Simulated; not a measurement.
# Na7Ge8Al8, BLYP: a self-consistent calculation at fixed positions

Program: an electronic-structure code (development build), plane waves with its own PAW datasets. The cell is a crystal's, with a point defect. It was generated, and needn't be a real material.

## Input

Lengths are in Å, energies in eV and positions fractional. Keys for the starting density, mixing and convergence are left out.

```yaml
crystal:
  lattice:
    - [8.175046, -0.344504, 0.027457]
    - [-0.344504, 8.298383, -0.046355]
    - [4.112009, -0.213592, 7.36871]
  atoms:
    - { symbol: Na, position: [0.290878, 0.114885, 0.641505] }
    - { symbol: Na, position: [0.282303, 0.622817, 0.643162] }
    - { symbol: Na, position: [0.847285, 0.149093, 0.611331] }
    - { symbol: Na, position: [0.836441, 0.620512, 0.604438] }
    - { symbol: Na, position: [0.172054, 0.368635, 0.38447] }
    - { symbol: Na, position: [0.223006, 0.879922, 0.356306] }
    - { symbol: Na, position: [0.681334, 0.911516, 0.387509] }
    - { symbol: Ge, position: [0.032338, 0.112483, 0.227198] }
    - { symbol: Ge, position: [0.032601, 0.630547, 0.221582] }
    - { symbol: Ge, position: [0.526449, 0.131254, 0.222063] }
    - { symbol: Ge, position: [0.513198, 0.631854, 0.209607] }
    - { symbol: Ge, position: [0.504115, 0.367786, 0.777032] }
    - { symbol: Ge, position: [0.501677, 0.863502, 0.773136] }
    - { symbol: Ge, position: [0.999788, 0.355949, 0.776609] }
    - { symbol: Ge, position: [0.986046, 0.868176, 0.773235] }
    - { symbol: Al, position: [0.392042, 0.149581, 0.989536] }
    - { symbol: Al, position: [0.404223, 0.62978, 0.973988] }
    - { symbol: Al, position: [0.881449, 0.10751, 0.987705] }
    - { symbol: Al, position: [0.851492, 0.61768, 0.995375] }
    - { symbol: Al, position: [0.152484, 0.364103, 0.972804] }
    - { symbol: Al, position: [0.093642, 0.849221, 0.997268] }
    - { symbol: Al, position: [0.599043, 0.356926, 0.039956] }
    - { symbol: Al, position: [0.59298, 0.874688, 0.024062] }
kpoints:
  mp_grid: { grid: [3, 2, 3], shift: [0.0, 0.0, 0.5] }
magnetization:
  spin_polarized: false
scf:
  occupations: { method: fermi_dirac }
  lower_state_search: "off"
hamiltonian:
  pseudopotentials: { kind: paw }
  xc: blyp
basis:
  ecutwfc: 420
```

## Result

- Free energy: -49194.3729 eV per cell, -2138.8858 eV per atom (its zero depends on the PAW datasets)
- Energy extrapolated to zero smearing: -49194.2986 eV per cell
- Valence electrons: 199
- k-points at the start of the run: 10
- Spin: not polarised

Electrons near each atom are the smooth valence density's integral over a sphere (radii in Å: Na 1.40, Ge 1.40, Al 1.40). The spheres may overlap, only waves up to 11 Å⁻¹ are summed, and the values aren't ionic charges.

| Atom | Electrons |
|---|---|
| Na 1 | 8.33 |
| Na 2 | 8.31 |
| Na 3 | 8.33 |
| Na 4 | 8.29 |
| Na 5 | 8.31 |
| Na 6 | 8.34 |
| Na 7 | 8.29 |
| Ge 8 | 12.96 |
| Ge 9 | 12.93 |
| Ge 10 | 13.18 |
| Ge 11 | 13.19 |
| Ge 12 | 13.13 |
| Ge 13 | 13.05 |
| Ge 14 | 13.09 |
| Ge 15 | 13.12 |
| Al 16 | 2.24 |
| Al 17 | 2.26 |
| Al 18 | 2.15 |
| Al 19 | 2.12 |
| Al 20 | 2.10 |
| Al 21 | 2.14 |
| Al 22 | 2.26 |
| Al 23 | 2.26 |

Long-wave Fourier components of the smooth valence density, as its integral over the cell times exp(-iG·r), in electrons:

| h k l | d, Å | Re | Im |
|---|---|---|---|
| 0 1 0 | 8.276 | 8.23 | 3.92 |
| 0 0 1 | 7.354 | -5.13 | 6.55 |
| 1 0 1 | 7.149 | -13.5 | 6.20 |
| 1 0 0 | 7.113 | 5.53 | -10.5 |
| 1 -1 1 | 5.633 | 5.09 | -4.67 |
| 1 -1 0 | 5.584 | 0.31 | 9.12 |
| 0 1 -1 | 5.527 | -9.81 | 5.38 |
| 0 1 1 | 5.468 | -0.25 | -7.55 |
| 1 1 0 | 5.223 | -5.43 | 1.51 |
| 1 1 1 | 5.212 | 10.7 | 3.37 |
| 1 0 2 | 4.213 | 6.22 | 8.40 |
| 1 0 -1 | 4.191 | -2.30 | 1.96 |
| 0 2 0 | 4.138 | -5.78 | -8.04 |
| 2 0 1 | 4.077 | 1.16 | -6.48 |

This state isn't known to be the ground state.
